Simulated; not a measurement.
# Y2Si2O7, r2SCAN: a self-consistent calculation at fixed positions

Program: an electronic-structure code (development build), plane waves with its own PAW datasets. The cell matches entry 2013549 of the Crystallography Open Database, at 1.020 times its volume per atom.

## Input

Lengths are in Å, energies in eV and positions fractional. Keys for the starting density, mixing and convergence are left out.

```yaml
crystal:
  lattice:
    - [3.457118, 4.509437, 0.0]
    - [3.457118, -4.509437, 0.0]
    - [0.965231, 0.0, -4.648646]
  atoms:
    - { symbol: "Y", position: [0.30621, 0.69379, 0.0] }
    - { symbol: "Y", position: [0.69379, 0.30621, 0.0] }
    - { symbol: Si, position: [0.21759, 0.21759, 0.5868] }
    - { symbol: Si, position: [0.78241, 0.78241, 0.4132] }
    - { symbol: O, position: [0.0, 0.0, 0.5] }
    - { symbol: O, position: [0.3794, 0.3794, 0.2847] }
    - { symbol: O, position: [0.6206, 0.6206, 0.7153] }
    - { symbol: O, position: [0.38491, 0.08649, 0.7774] }
    - { symbol: O, position: [0.91351, 0.61509, 0.2226] }
    - { symbol: O, position: [0.61509, 0.91351, 0.2226] }
    - { symbol: O, position: [0.08649, 0.38491, 0.7774] }
kpoints:
  mp_grid: { grid: [4, 4, 4], shift: [0.0, 0.0, 0.0] }
magnetization:
  spin_polarized: false
scf:
  occupations: { method: cold, width: 0.1606 }
  lower_state_search: "off"
hamiltonian:
  pseudopotentials: { kind: paw }
  xc: r2scan
basis:
  ecutwfc: 500
```

## Result

- Free energy: -12998.0554 eV per cell, -1181.6414 eV per atom (its zero depends on the PAW datasets)
- Energy extrapolated to zero smearing: -12998.0554 eV per cell
- Valence electrons: 72
- k-points at the start of the run: 24
- Spin: not polarised

Electrons near each atom are the smooth valence density's integral over a sphere (radii in Å: Y 1.40, Si 1.40, O 0.95). The spheres may overlap, only waves up to 11 Å⁻¹ are summed, and the values aren't ionic charges.

| Atom | Electrons |
|---|---|
| Y 1 | 8.93 |
| Y 2 | 8.93 |
| Si 3 | 7.05 |
| Si 4 | 7.05 |
| O 5 | 6.00 |
| O 6 | 5.91 |
| O 7 | 5.91 |
| O 8 | 5.89 |
| O 9 | 5.89 |
| O 10 | 5.89 |
| O 11 | 5.89 |

Long-wave Fourier components of the smooth valence density, as its integral over the cell times exp(-iG·r), in electrons:

| h k l | d, Å | Re | Im |
|---|---|---|---|
| 0 1 0 | 5.414 | -6.12 | 0.00 |
| 1 0 0 | 5.414 | -6.12 | 0.00 |
| 0 0 1 | 4.649 | 7.55 | 0.00 |
| 1 -1 0 | 4.509 | 2.56 | 0.00 |
| 0 1 1 | 3.850 | -1.79 | 0.00 |
| 1 0 1 | 3.850 | -1.79 | 0.00 |
| 1 1 0 | 3.385 | -4.44 | 0.00 |
| 0 1 -1 | 3.274 | -13.3 | 0.00 |
| 1 0 -1 | 3.274 | -13.3 | 0.00 |
| 1 -1 1 | 3.237 | -18.3 | 0.00 |
| 1 -1 -1 | 3.237 | -18.3 | 0.00 |
| 1 1 1 | 3.047 | 17.0 | 0.00 |
| 1 -2 0 | 2.748 | 5.13 | 0.00 |
| 2 -1 0 | 2.748 | 5.13 | 0.00 |

This state isn't known to be the ground state.
